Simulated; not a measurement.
# Zn8Cl4N4, r2SCAN: a self-consistent calculation at fixed positions

Program: an electronic-structure code (development build), plane waves with its own PAW datasets. The cell is disordered. It was generated, and needn't be a real material.

## Input

Lengths are in Å, energies in eV and positions fractional. Keys for the starting density, mixing and convergence are left out.

```yaml
crystal:
  lattice:
    - [7.422788, -0.125659, -0.808216]
    - [0.878671, 6.028622, 0.210794]
    - [-0.871616, -0.313439, 6.732071]
  atoms:
    - { symbol: Zn, position: [0.26468, 0.02859, 0.015921] }
    - { symbol: Zn, position: [0.543599, 0.410843, 0.692591] }
    - { symbol: Zn, position: [0.924692, 0.592859, 0.39406] }
    - { symbol: Zn, position: [0.613198, 0.824008, 0.538797] }
    - { symbol: Zn, position: [0.036802, 0.023396, 0.334171] }
    - { symbol: Zn, position: [0.640207, 0.013109, 0.939223] }
    - { symbol: Zn, position: [0.344675, 0.499301, 0.009558] }
    - { symbol: Zn, position: [0.62345, 0.226389, 0.321107] }
    - { symbol: Cl, position: [0.909545, 0.041928, 0.727604] }
    - { symbol: Cl, position: [0.147374, 0.297695, 0.676689] }
    - { symbol: Cl, position: [0.906548, 0.639124, 0.849534] }
    - { symbol: Cl, position: [0.261824, 0.356774, 0.352479] }
    - { symbol: "N", position: [0.605165, 0.718163, 0.175524] }
    - { symbol: "N", position: [0.9485, 0.346905, 0.089364] }
    - { symbol: "N", position: [0.159691, 0.755417, 0.726337] }
    - { symbol: "N", position: [0.308394, 0.73553, 0.314136] }
kpoints:
  mp_grid: { grid: [3, 3, 3], shift: [0.0, 0.0, 0.5] }
magnetization:
  spin_polarized: false
scf:
  occupations: { method: fermi_dirac }
  lower_state_search: "off"
hamiltonian:
  pseudopotentials: { kind: paw }
  xc: r2scan
basis:
  ecutwfc: 500
```

## Result

- Free energy: -32458.6197 eV per cell, -2028.6637 eV per atom (its zero depends on the PAW datasets)
- Energy extrapolated to zero smearing: -32458.4382 eV per cell
- Valence electrons: 144
- k-points at the start of the run: 14
- Spin: not polarised

Electrons near each atom are the smooth valence density's integral over a sphere (radii in Å: Zn 1.40, Cl 1.28, N 1.02). The spheres may overlap, only waves up to 11 Å⁻¹ are summed, and the values aren't ionic charges.

| Atom | Electrons |
|---|---|
| Zn 1 | 10.73 |
| Zn 2 | 10.80 |
| Zn 3 | 10.71 |
| Zn 4 | 10.81 |
| Zn 5 | 10.77 |
| Zn 6 | 10.79 |
| Zn 7 | 10.78 |
| Zn 8 | 10.84 |
| Cl 9 | 6.15 |
| Cl 10 | 6.22 |
| Cl 11 | 6.08 |
| Cl 12 | 6.16 |
| N 13 | 4.27 |
| N 14 | 4.25 |
| N 15 | 4.26 |
| N 16 | 4.27 |

Long-wave Fourier components of the smooth valence density, as its integral over the cell times exp(-iG·r), in electrons:

| h k l | d, Å | Re | Im |
|---|---|---|---|
| 1 0 0 | 7.209 | -5.40 | 0.53 |
| 0 0 1 | 6.607 | -1.43 | -5.63 |
| 0 1 0 | 6.050 | 2.19 | -2.67 |
| 1 0 -1 | 5.555 | -3.64 | -8.87 |
| 1 1 0 | 4.933 | -1.43 | 9.45 |
| 0 1 -1 | 4.464 | 8.99 | -2.66 |
| 0 1 1 | 4.459 | 3.33 | -7.19 |
| 1 0 1 | 4.389 | -11.1 | -17.8 |
| 1 -1 0 | 4.384 | 8.17 | 2.61 |
| 1 1 -1 | 4.295 | 7.92 | 1.76 |
| 1 -1 -1 | 3.915 | -2.81 | -2.29 |
| 1 1 1 | 3.681 | -6.38 | -0.01 |
| 2 0 0 | 3.604 | 6.27 | -16.4 |
| 2 0 -1 | 3.527 | -22.3 | 13.8 |

This state isn't known to be the ground state.
